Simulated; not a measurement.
# Sc2Br10, r2SCAN: a self-consistent calculation at fixed positions

Program: an electronic-structure code (development build), plane waves with its own PAW datasets. The cell is a known structure type with other elements put in, at an estimated volume. It was generated, and needn't be a real material.

## Input

Lengths are in Å, energies in eV and positions fractional. Keys for the starting density, mixing and convergence are left out.

```yaml
crystal:
  lattice:
    - [6.582142, 0.0, 0.0]
    - [-3.157898, 6.429031, 0.0]
    - [-0.151664, -3.587328, 9.079686]
  atoms:
    - { symbol: Sc, position: [0.89344, 0.77745, 0.27635] }
    - { symbol: Sc, position: [0.10656, 0.22255, 0.72365] }
    - { symbol: Br, position: [0.2479, 0.18731, 0.45515] }
    - { symbol: Br, position: [0.7521, 0.81269, 0.54485] }
    - { symbol: Br, position: [0.12329, 0.61827, 0.35255] }
    - { symbol: Br, position: [0.87671, 0.38173, 0.64745] }
    - { symbol: Br, position: [0.69257, 0.99432, 0.25183] }
    - { symbol: Br, position: [0.30743, 0.00568, 0.74817] }
    - { symbol: Br, position: [0.54584, 0.41557, 0.16637] }
    - { symbol: Br, position: [0.45416, 0.58443, 0.83363] }
    - { symbol: Br, position: [0.07785, 0.81505, 0.06369] }
    - { symbol: Br, position: [0.92215, 0.18495, 0.93631] }
kpoints:
  mp_grid: { grid: [3, 3, 2], shift: [0.5, 0.0, 0.0] }
magnetization:
  spin_polarized: false
scf:
  occupations: { method: gaussian, width: 0.0454 }
  lower_state_search: "off"
hamiltonian:
  pseudopotentials: { kind: paw }
  xc: r2scan
basis:
  ecutwfc: 500
```

## Result

- Free energy: -32221.1439 eV per cell, -2685.0953 eV per atom (its zero depends on the PAW datasets)
- Energy extrapolated to zero smearing: -32221.1278 eV per cell
- Valence electrons: 92
- k-points at the start of the run: 10
- Spin: not polarised

Electrons near each atom are the smooth valence density's integral over a sphere (radii in Å: Sc 1.40, Br 1.40). The spheres may overlap, only waves up to 11 Å⁻¹ are summed, and the values aren't ionic charges.

| Atom | Electrons |
|---|---|
| Sc 1 | 9.74 |
| Sc 2 | 9.74 |
| Br 3 | 6.01 |
| Br 4 | 6.01 |
| Br 5 | 5.97 |
| Br 6 | 5.97 |
| Br 7 | 5.97 |
| Br 8 | 5.97 |
| Br 9 | 6.02 |
| Br 10 | 6.02 |
| Br 11 | 6.01 |
| Br 12 | 6.01 |

Long-wave Fourier components of the smooth valence density, as its integral over the cell times exp(-iG·r), in electrons:

| h k l | d, Å | Re | Im |
|---|---|---|---|
| 0 0 1 | 9.080 | -5.18 | 0.00 |
| 0 1 -1 | 6.136 | -21.2 | 0.00 |
| 0 1 0 | 5.979 | 5.11 | 0.00 |
| 1 0 0 | 5.805 | 17.4 | 0.00 |
| 1 -1 0 | 5.726 | 15.7 | 0.00 |
| 1 0 -1 | 5.364 | -15.8 | 0.00 |
| 1 -1 1 | 5.260 | -15.3 | 0.00 |
| 0 0 2 | 4.540 | -17.6 | 0.00 |
| 1 0 1 | 4.524 | 8.42 | 0.00 |
| 1 -1 -1 | 4.513 | 10.0 | 0.00 |
| 0 1 -2 | 4.498 | 4.17 | 0.00 |
| 0 1 1 | 4.318 | 17.1 | 0.00 |
| 1 0 -2 | 3.950 | -6.79 | 0.00 |
| 1 -1 2 | 3.891 | -9.19 | 0.00 |

This state isn't known to be the ground state.
